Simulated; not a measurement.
# Co2VGa, a composed functional: a self-consistent calculation at fixed positions

Program: an electronic-structure code (development build), plane waves with its own PAW datasets. The cell is strained, with displaced atoms. It was generated, and needn't be a real material.

## Input

Lengths are in Å, energies in eV and positions fractional. Keys for the starting density, mixing and convergence are left out.

```yaml
crystal:
  lattice:
    - [0.060459, 2.956729, 2.840018]
    - [2.98084, -0.031225, 2.931702]
    - [2.917354, 2.984927, 0.032261]
  atoms:
    - { symbol: Co, position: [0.251749, 0.251617, 0.238104] }
    - { symbol: Co, position: [0.727692, 0.768119, 0.7452] }
    - { symbol: V, position: [0.454475, 0.613319, 0.481093] }
    - { symbol: Ga, position: [0.009255, 0.043141, 0.848928] }
kpoints:
  mp_grid: { grid: [3, 3, 3], shift: [0, 0, 0] }
magnetization:
  spin_polarized: false
scf:
  occupations: { method: fermi_dirac, width: 0.0105 }
hamiltonian:
  pseudopotentials: { kind: paw }
  xc: { preset: r2scan0, exx: 0.307 }
basis:
  ecutwfc: 500
```

## Result

The hybrid ran on the mesh above. Its free energy and density were then corrected to a 5×5×5 mesh, by adding the change that an r2SCAN run showed between the two meshes.

- Free energy: -16956.0951 eV per cell, -4239.0238 eV per atom (its zero depends on the PAW datasets)
- Valence electrons: 60
- k-points at the start of the run: 14
- Spin: not polarised

Electrons near each atom are the smooth valence density's integral over a sphere (radii in Å: Co 1.39, V 1.40, Ga 1.40). The spheres may overlap, only waves up to 11 Å⁻¹ are summed, and the values aren't ionic charges.

| Atom | Electrons |
|---|---|
| Co 1 | 17.24 |
| Co 2 | 17.05 |
| V 3 | 12.44 |
| Ga 4 | 12.86 |

Long-wave Fourier components of the smooth valence density, as the integral over the cell of the density times exp(-iG·r), in electrons:

| h k l | d, Å | Re | Im |
|---|---|---|---|
| 0 1 0 | 3.449 | 4.01 | 3.27 |
| 1 1 1 | 3.401 | -0.63 | 8.43 |
| 0 0 1 | 3.348 | -2.66 | 6.82 |
| 1 0 0 | 3.305 | -0.91 | -3.23 |
| 1 0 1 | 2.986 | -11.8 | 7.45 |
| 0 1 1 | 2.917 | -11.4 | 1.33 |
| 1 1 0 | 2.867 | -9.11 | -6.33 |
| 1 2 1 | 2.090 | 29.7 | -2.66 |
| 0 1 -1 | 2.089 | 26.1 | -13.3 |
| 1 -1 0 | 2.087 | 29.6 | 8.89 |
| 1 1 2 | 2.086 | 25.4 | 8.11 |
| 2 1 1 | 2.047 | 31.0 | 5.94 |
| 1 0 -1 | 2.002 | 28.3 | -4.65 |
| 1 -1 1 | 1.808 | -1.44 | 1.07 |

This state isn't known to be the ground state. Spin polarisation was switched off, and a magnetic state may lie much lower.
